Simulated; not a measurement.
# Gd4Ge2S10, r2SCAN: a self-consistent calculation at fixed positions

Program: an electronic-structure code (development build), plane waves with its own PAW datasets. The cell is a known structure type with other elements put in, at an estimated volume. It was generated, and needn't be a real material.

## Input

Lengths are in Å, energies in eV and positions fractional. Keys for the starting density, mixing and convergence are left out.

```yaml
crystal:
  lattice:
    - [7.694494, 0.0, 0.0]
    - [0.0, 11.233782, 0.0]
    - [0.0, 0.0, 3.80267]
  atoms:
    - { symbol: Gd, position: [0.46231, 0.17255, 0.5] }
    - { symbol: Gd, position: [0.53769, 0.82745, 0.5] }
    - { symbol: Gd, position: [0.96231, 0.32745, 0.5] }
    - { symbol: Gd, position: [0.03769, 0.67255, 0.5] }
    - { symbol: Ge, position: [0.0, 0.0, 0.0] }
    - { symbol: Ge, position: [0.5, 0.5, 0.0] }
    - { symbol: S, position: [0.827, 0.09066, 0.5] }
    - { symbol: S, position: [0.173, 0.90934, 0.5] }
    - { symbol: S, position: [0.327, 0.40934, 0.5] }
    - { symbol: S, position: [0.673, 0.59066, 0.5] }
    - { symbol: S, position: [0.1701, 0.19536, 0.0] }
    - { symbol: S, position: [0.8299, 0.80464, 0.0] }
    - { symbol: S, position: [0.6701, 0.30464, 0.0] }
    - { symbol: S, position: [0.3299, 0.69536, 0.0] }
    - { symbol: S, position: [0.5, 0.0, 0.0] }
    - { symbol: S, position: [0.0, 0.5, 0.0] }
kpoints:
  mp_grid: { grid: [3, 2, 5], shift: [0.5, 0.5, 0.5] }
magnetization:
  spin_polarized: false
scf:
  occupations: { method: fermi_dirac }
  lower_state_search: standard
hamiltonian:
  pseudopotentials: { kind: paw }
  xc: r2scan
basis:
  ecutwfc: 500
```

## Result

- Free energy: -55039.4827 eV per cell, -3439.9677 eV per atom (its zero depends on the PAW datasets)
- Energy extrapolated to zero smearing: -55039.0563 eV per cell
- Valence electrons: 160
- k-points at the start of the run: 6
- Spin: not polarised

Electrons near each atom are the smooth valence density's integral over a sphere (radii in Å: Gd 1.40, Ge 1.40, S 1.32). The spheres may overlap, only waves up to 11 Å⁻¹ are summed, and the values aren't ionic charges.

| Atom | Electrons |
|---|---|
| Gd 1 | 15.77 |
| Gd 2 | 15.77 |
| Gd 3 | 15.77 |
| Gd 4 | 15.77 |
| Ge 5 | 12.70 |
| Ge 6 | 12.70 |
| S 7 | 5.29 |
| S 8 | 5.29 |
| S 9 | 5.29 |
| S 10 | 5.29 |
| S 11 | 5.35 |
| S 12 | 5.35 |
| S 13 | 5.35 |
| S 14 | 5.35 |
| S 15 | 5.41 |
| S 16 | 5.41 |

Long-wave Fourier components of the smooth valence density, as its integral over the cell times exp(-iG·r), in electrons:

| h k l | d, Å | Re | Im |
|---|---|---|---|
| 1 1 0 | 6.348 | -2.03 | 0.00 |
| 1 -1 0 | 6.348 | -2.03 | 0.00 |
| 0 2 0 | 5.617 | -6.38 | 0.00 |
| 1 2 0 | 4.537 | -6.52 | 0.00 |
| 1 -2 0 | 4.537 | 6.52 | 0.00 |
| 2 0 0 | 3.847 | 57.4 | 0.00 |
| 0 0 1 | 3.803 | -20.9 | 0.00 |
| 2 1 0 | 3.640 | 14.5 | 0.00 |
| 2 -1 0 | 3.640 | -14.5 | 0.00 |
| 1 3 0 | 3.367 | 52.1 | 0.00 |
| 1 -3 0 | 3.367 | 52.1 | 0.00 |
| 1 1 1 | 3.262 | 31.4 | 0.00 |
| 1 1 -1 | 3.262 | 31.4 | 0.00 |
| 1 -1 1 | 3.262 | 31.4 | 0.00 |

This state isn't known to be the ground state.
